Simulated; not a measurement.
# Ba4Ge2GaN2, RPBE: a self-consistent calculation at fixed positions

Program: an electronic-structure code (development build), plane waves with its own PAW datasets. The cell is a crystal's, with a point defect. It was generated, and needn't be a real material.

## Input

Lengths are in Å, energies in eV and positions fractional. Keys for the starting density, mixing and convergence are left out.

```yaml
crystal:
  lattice:
    - [7.157128, 0.007237, -0.108627]
    - [0.004203, 4.276606, 0.040635]
    - [-3.106243, 0.08206, 8.935833]
  atoms:
    - { symbol: Ba, position: [0.796022, 0.265107, 0.034527] }
    - { symbol: Ba, position: [0.194517, 0.735898, 0.957256] }
    - { symbol: Ba, position: [0.808535, 0.238851, 0.615083] }
    - { symbol: Ba, position: [0.195136, 0.763226, 0.372834] }
    - { symbol: Ge, position: [0.32419, 0.254981, 0.698] }
    - { symbol: Ge, position: [0.65715, 0.761581, 0.285656] }
    - { symbol: Ga, position: [0.451432, 0.236127, 0.245518] }
    - { symbol: "N", position: [0.176659, 0.236835, 0.181223] }
    - { symbol: "N", position: [0.818018, 0.75201, 0.830194] }
kpoints:
  mp_grid: { grid: [3, 4, 2], shift: [0.5, 0.0, 0.0] }
magnetization:
  spin_polarized: false
scf:
  occupations: { method: fermi_dirac }
  lower_state_search: "off"
hamiltonian:
  pseudopotentials: { kind: paw }
  xc: rpbe
basis:
  ecutwfc: 420
```

## Result

- Free energy: -37000.3569 eV per cell, -4111.1508 eV per atom (its zero depends on the PAW datasets)
- Energy extrapolated to zero smearing: -37000.2245 eV per cell
- Valence electrons: 91
- k-points at the start of the run: 14
- Spin: not polarised

Electrons near each atom are the smooth valence density's integral over a sphere (radii in Å: Ba 1.40, Ge 1.40, Ga 1.40, N 1.02). The spheres may overlap, only waves up to 11 Å⁻¹ are summed, and the values aren't ionic charges.

| Atom | Electrons |
|---|---|
| Ba 1 | 7.41 |
| Ba 2 | 7.43 |
| Ba 3 | 7.37 |
| Ba 4 | 7.42 |
| Ge 5 | 12.58 |
| Ge 6 | 12.91 |
| Ga 7 | 12.45 |
| N 8 | 4.79 |
| N 9 | 4.51 |

Long-wave Fourier components of the smooth valence density, as its integral over the cell times exp(-iG·r), in electrons:

| h k l | d, Å | Re | Im |
|---|---|---|---|
| 0 0 1 | 8.886 | 1.81 | -12.9 |
| 1 0 0 | 6.724 | -9.91 | -4.10 |
| 1 0 -1 | 6.550 | 2.17 | -11.3 |
| 1 0 1 | 4.650 | 9.31 | 13.1 |
| 1 0 -2 | 4.480 | 22.5 | 3.03 |
| 0 0 2 | 4.443 | -24.9 | -1.60 |
| 0 1 0 | 4.276 | 1.66 | -10.4 |
| 0 1 1 | 3.882 | 6.74 | -1.09 |
| 0 1 -1 | 3.825 | -9.26 | 3.60 |
| 1 1 0 | 3.622 | -12.3 | 8.74 |
| 1 -1 0 | 3.595 | 10.5 | -8.00 |
| 1 -1 -1 | 3.591 | -5.87 | 0.59 |
| 2 0 -1 | 3.576 | 19.2 | 9.01 |
| 1 1 -1 | 3.571 | 6.89 | -3.79 |

This state isn't known to be the ground state.
